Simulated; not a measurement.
# O2H2Li2, PBE: a self-consistent calculation at fixed positions

Program: an electronic-structure code (development build), plane waves with its own PAW datasets. The cell is strained, with displaced atoms. It was generated, and needn't be a real material.

## Input

Lengths are in Å, energies in eV and positions fractional. Keys for the starting density, mixing and convergence are left out.

```yaml
crystal:
  lattice:
    - [3.527484, 0.003058, 0.010334]
    - [0.003058, 3.461286, 0.022168]
    - [0.01263, 0.027094, 4.250183]
  atoms:
    - { symbol: O, position: [0.995625, 0.481607, 0.198869] }
    - { symbol: O, position: [0.534713, 0.978949, 0.783634] }
    - { symbol: H, position: [0.002054, 0.49948, 0.414767] }
    - { symbol: H, position: [0.51481, 0.989181, 0.584269] }
    - { symbol: Li, position: [0.991753, 0.997474, 0.022302] }
    - { symbol: Li, position: [0.513354, 0.504445, 0.982422] }
kpoints:
  mp_grid: { grid: [5, 5, 4], shift: [0.0, 0.0, 0.0] }
magnetization:
  spin_polarized: false
scf:
  occupations: { method: methfessel_paxton, width: 0.2585 }
  lower_state_search: "off"
hamiltonian:
  pseudopotentials: { kind: paw }
  xc: pbe
basis:
  ecutwfc: 420
```

## Result

- Free energy: -1579.7697 eV per cell, -263.2950 eV per atom (its zero depends on the PAW datasets)
- Energy extrapolated to zero smearing: -1579.7697 eV per cell
- Valence electrons: 20
- k-points at the start of the run: 51
- Spin: not polarised

Electrons near each atom are the smooth valence density's integral over a sphere (radii in Å: O 0.95, H 0.66, Li 1.40). The spheres may overlap, only waves up to 11 Å⁻¹ are summed, and the values aren't ionic charges.

| Atom | Electrons |
|---|---|
| O 1 | 5.93 |
| O 2 | 5.99 |
| H 3 | 1.19 |
| H 4 | 1.42 |
| Li 5 | 3.89 |
| Li 6 | 3.83 |

Long-wave Fourier components of the smooth valence density, as its integral over the cell times exp(-iG·r), in electrons:

| h k l | d, Å | Re | Im |
|---|---|---|---|
| 0 0 1 | 4.250 | 6.13 | 0.11 |
| 1 0 0 | 3.527 | 0.11 | 1.57 |
| 0 1 0 | 3.461 | 0.00 | 0.21 |
| 1 0 1 | 2.722 | -0.36 | -8.76 |
| 1 0 -1 | 2.707 | 1.31 | 9.58 |
| 0 1 1 | 2.701 | -1.52 | 8.30 |
| 0 1 -1 | 2.667 | 0.59 | -8.17 |
| 1 1 0 | 2.473 | -5.21 | -0.28 |
| 1 -1 0 | 2.468 | -4.98 | 1.73 |
| 1 1 1 | 2.150 | 1.29 | -0.35 |
| 1 -1 -1 | 2.139 | 2.90 | 0.20 |
| 1 -1 1 | 2.130 | 1.17 | 0.26 |
| 1 1 -1 | 2.125 | 2.70 | 0.02 |
| 0 0 2 | 2.125 | -2.39 | -0.73 |

This state isn't known to be the ground state.
